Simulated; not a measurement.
# Lu4Se8Tm2, PBE: a self-consistent calculation at fixed positions

Program: an electronic-structure code (development build), plane waves with its own PAW datasets. The cell is a known structure type with other elements put in, then strained and with its atoms displaced. It was generated, and needn't be a real material.

## Input

Lengths are in Å, energies in eV and positions fractional. Keys for the starting density, mixing and convergence are left out.

```yaml
crystal:
  lattice:
    - [-0.082574, 5.90259, 5.936972]
    - [5.868657, 0.006237, 5.84816]
    - [5.922002, 5.867123, -0.047107]
  atoms:
    - { symbol: Lu, position: [0.631624, 0.64291, 0.610976] }
    - { symbol: Lu, position: [0.134976, 0.597835, 0.646267] }
    - { symbol: Lu, position: [0.636387, 0.639409, 0.110823] }
    - { symbol: Lu, position: [0.638981, 0.100803, 0.645706] }
    - { symbol: Se, position: [0.381232, 0.386464, 0.344483] }
    - { symbol: Se, position: [0.381294, 0.863836, 0.876099] }
    - { symbol: Se, position: [0.366967, 0.348565, 0.880692] }
    - { symbol: Se, position: [0.878755, 0.392198, 0.869724] }
    - { symbol: Se, position: [0.872628, 0.383312, 0.365106] }
    - { symbol: Se, position: [0.887421, 0.876941, 0.8675] }
    - { symbol: Se, position: [0.365355, 0.89047, 0.373597] }
    - { symbol: Se, position: [0.883567, 0.863767, 0.368738] }
    - { symbol: Tm, position: [0.005918, 0.008226, 0.972266] }
    - { symbol: Tm, position: [0.252728, 0.235889, 0.255265] }
kpoints:
  mp_grid: { grid: [3, 3, 3], shift: [0.5, 0.5, 0.0] }
magnetization:
  spin_polarized: false
scf:
  occupations: { method: fermi_dirac, width: 0.017 }
  lower_state_search: "off"
hamiltonian:
  pseudopotentials: { kind: paw }
  xc: pbe
basis:
  ecutwfc: 420
```

## Result

- Free energy: -128525.4236 eV per cell, -9180.3874 eV per atom (its zero depends on the PAW datasets)
- Energy extrapolated to zero smearing: -128525.3705 eV per cell
- Valence electrons: 274
- k-points at the start of the run: 14
- Spin: not polarised

Electrons near each atom are the smooth valence density's integral over a sphere (radii in Å: Lu 1.40, Se 1.40, Tm 1.40). The spheres may overlap, only waves up to 11 Å⁻¹ are summed, and the values aren't ionic charges.

| Atom | Electrons |
|---|---|
| Lu 1 | 22.66 |
| Lu 2 | 22.70 |
| Lu 3 | 22.69 |
| Lu 4 | 22.67 |
| Se 5 | 15.12 |
| Se 6 | 15.18 |
| Se 7 | 15.18 |
| Se 8 | 15.21 |
| Se 9 | 15.14 |
| Se 10 | 15.29 |
| Se 11 | 15.25 |
| Se 12 | 15.11 |
| Tm 13 | 21.20 |
| Tm 14 | 21.33 |

Long-wave Fourier components of the smooth valence density, as its integral over the cell times exp(-iG·r), in electrons:

| h k l | d, Å | Re | Im |
|---|---|---|---|
| 1 0 0 | 6.905 | -7.50 | 10.7 |
| 0 0 1 | 6.850 | -4.81 | 16.1 |
| 1 1 1 | 6.778 | -14.2 | -8.64 |
| 0 1 0 | 6.769 | -7.09 | 14.0 |
| 0 1 1 | 5.935 | -2.51 | 1.53 |
| 1 1 0 | 5.915 | -13.8 | -3.17 |
| 1 0 1 | 5.882 | -2.45 | 3.76 |
| 1 0 -1 | 4.239 | 36.3 | -7.14 |
| 1 -1 0 | 4.188 | 37.8 | 3.32 |
| 2 1 1 | 4.185 | 36.2 | 1.85 |
| 1 1 2 | 4.168 | 36.1 | -9.43 |
| 0 1 -1 | 4.156 | 35.8 | -6.33 |
| 1 2 1 | 4.143 | 35.9 | 16.3 |
| 1 -1 -1 | 3.605 | 51.3 | 40.2 |

This state isn't known to be the ground state.
